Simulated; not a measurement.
# Ge4Zr4S4, PBE: a self-consistent calculation at fixed positions

Program: an electronic-structure code (development build), plane waves with its own PAW datasets. The cell is strained, with displaced atoms. It was generated, and needn't be a real material.

## Input

Lengths are in Å, energies in eV and positions fractional. Keys for the starting density, mixing and convergence are left out.

```yaml
crystal:
  lattice:
    - [7.227033, 0.177504, 0.034839]
    - [0.088752, 3.514664, 0.043646]
    - [0.038603, 0.096722, 7.860275]
  atoms:
    - { symbol: Ge, position: [0.00187, 0.989297, 0.997157] }
    - { symbol: Ge, position: [0.504636, 0.000724, 0.995527] }
    - { symbol: Ge, position: [0.252769, 0.491275, 0.00165] }
    - { symbol: Ge, position: [0.755743, 0.492535, 0.995578] }
    - { symbol: Zr, position: [0.997225, 0.498579, 0.279842] }
    - { symbol: Zr, position: [0.506005, 0.510294, 0.274394] }
    - { symbol: Zr, position: [0.255391, 0.005438, 0.7267] }
    - { symbol: Zr, position: [0.750817, 0.971284, 0.719914] }
    - { symbol: S, position: [0.997717, 0.502312, 0.616318] }
    - { symbol: S, position: [0.499658, 0.496038, 0.625281] }
    - { symbol: S, position: [0.260394, 0.004905, 0.377588] }
    - { symbol: S, position: [0.752325, 0.003302, 0.374817] }
kpoints:
  mp_grid: { grid: [3, 5, 3], shift: [0.5, 0.0, 0.5] }
magnetization:
  spin_polarized: false
scf:
  occupations: { method: fermi_dirac }
  lower_state_search: "off"
hamiltonian:
  pseudopotentials: { kind: paw }
  xc: pbe
basis:
  ecutwfc: 420
```

## Result

- Free energy: -37536.5484 eV per cell, -3128.0457 eV per atom (its zero depends on the PAW datasets)
- Energy extrapolated to zero smearing: -37536.5043 eV per cell
- Valence electrons: 128
- k-points at the start of the run: 23
- Spin: not polarised

Electrons near each atom are the smooth valence density's integral over a sphere (radii in Å: Ge 1.40, Zr 1.40, S 1.32). The spheres may overlap, only waves up to 11 Å⁻¹ are summed, and the values aren't ionic charges.

| Atom | Electrons |
|---|---|
| Ge 1 | 13.41 |
| Ge 2 | 13.42 |
| Ge 3 | 13.41 |
| Ge 4 | 13.43 |
| Zr 5 | 10.12 |
| Zr 6 | 10.14 |
| Zr 7 | 10.13 |
| Zr 8 | 10.17 |
| S 9 | 5.53 |
| S 10 | 5.54 |
| S 11 | 5.51 |
| S 12 | 5.56 |

Long-wave Fourier components of the smooth valence density, as its integral over the cell times exp(-iG·r), in electrons:

| h k l | d, Å | Re | Im |
|---|---|---|---|
| 0 0 1 | 7.858 | 30.0 | 0.69 |
| 1 0 0 | 7.220 | -0.32 | 0.87 |
| 1 0 1 | 5.340 | 0.06 | -0.61 |
| 1 0 -1 | 5.293 | -0.17 | 0.09 |
| 0 0 2 | 3.929 | 15.7 | 1.50 |
| 2 0 0 | 3.610 | 0.02 | 1.22 |
| 0 1 0 | 3.511 | -0.09 | 0.81 |
| 1 0 2 | 3.464 | 0.59 | 0.03 |
| 1 0 -2 | 3.438 | 1.24 | -0.30 |
| 2 0 1 | 3.291 | -0.61 | -17.3 |
| 2 0 -1 | 3.269 | 0.37 | 16.7 |
| 0 1 1 | 3.235 | -0.53 | 16.8 |
| 1 1 0 | 3.221 | -2.08 | 0.07 |
| 0 1 -1 | 3.177 | 0.78 | -17.5 |

This state isn't known to be the ground state.
